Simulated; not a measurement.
# Sm2O2, r2SCAN +U: a self-consistent calculation at fixed positions

Program: an electronic-structure code (development build), plane waves with its own PAW datasets. The cell is a known structure type with other elements put in, at an estimated volume. It was generated, and needn't be a real material.

## Input

Lengths are in Å, energies in eV and positions fractional. Keys for the starting density, mixing and convergence are left out.

```yaml
crystal:
  lattice:
    - [5.09266899, 2.54633449, 2.54633449]
    - [2.54633449, 5.09266899, 2.54633449]
    - [2.54633449, 2.54633449, 5.09266899]
  atoms:
    - { symbol: Sm, position: [0.0, 0.0, 0.0], spin: 6.0 }
    - { symbol: Sm, position: [0.5, 0.5, 0.5], spin: 6.0 }
    - { symbol: O, position: [0.25, 0.25, 0.25] }
    - { symbol: O, position: [0.75, 0.75, 0.75] }
kpoints:
  mp_grid: { grid: [6, 6, 6], shift: [0.0, 0.0, 0.0] }
magnetization:
  spin_polarized: true
scf:
  occupations: { method: fermi_dirac, width: 0.0263 }
hamiltonian:
  pseudopotentials: { kind: paw }
  xc: r2scan
  hubbard:
    projectors: all-electron-ortho-atomic
    sites: [{ species: Sm, l: f, u_eff: 6.95 }]
basis:
  ecutwfc: 500
```

## Result

- Free energy: -17659.1995 eV per cell, -4414.7999 eV per atom (its zero depends on the PAW datasets)
- Energy extrapolated to zero smearing: -17659.1994 eV per cell
- Valence electrons: 44
- k-points at the start of the run: 112 (the crystal's symmetry wasn't imposed)
- Spin: collinear
- Total spin moment of the cell: about 12.0 μB

Electrons near each atom are the smooth valence density's integral over a sphere (radii in Å: Sm 1.40, O 0.95). The spheres may overlap, only waves up to 11 Å⁻¹ are summed, and the values aren't ionic charges. The spin moments are the program's own, from other spheres that don't overlap.

| Atom | Electrons | Spin moment, μB |
|---|---|---|
| Sm 1 | 13.94 | 5.78 |
| Sm 2 | 13.94 | 5.78 |
| O 3 | 5.68 | -0.09 |
| O 4 | 5.68 | -0.09 |

Long-wave Fourier components of the smooth valence density, as its integral over the cell times exp(-iG·r), in electrons:

| h k l | d, Å | Re | Im |
|---|---|---|---|
| 0 1 1 | 2.940 | 8.44 | 0.00 |
| 1 0 1 | 2.940 | 8.45 | 0.00 |
| 1 1 0 | 2.940 | 8.44 | 0.00 |
| 2 2 2 | 2.940 | 8.45 | 0.00 |
| 1 2 1 | 2.546 | 23.2 | 0.00 |
| 1 1 2 | 2.546 | 23.2 | 0.00 |
| 2 1 1 | 2.546 | 23.2 | 0.00 |
| 1 -1 0 | 1.800 | 13.7 | 0.00 |
| 0 1 -1 | 1.800 | 13.7 | 0.00 |
| 1 0 -1 | 1.800 | 13.7 | 0.00 |
| 2 3 3 | 1.800 | 13.7 | 0.00 |
| 3 2 3 | 1.800 | 13.6 | 0.00 |
| 3 3 2 | 1.800 | 13.7 | 0.00 |
| 1 0 2 | 1.722 | 0.03 | 0.00 |

This state isn't known to be the ground state. An open f shell has many self-consistent states, and a run often ends in a higher one.
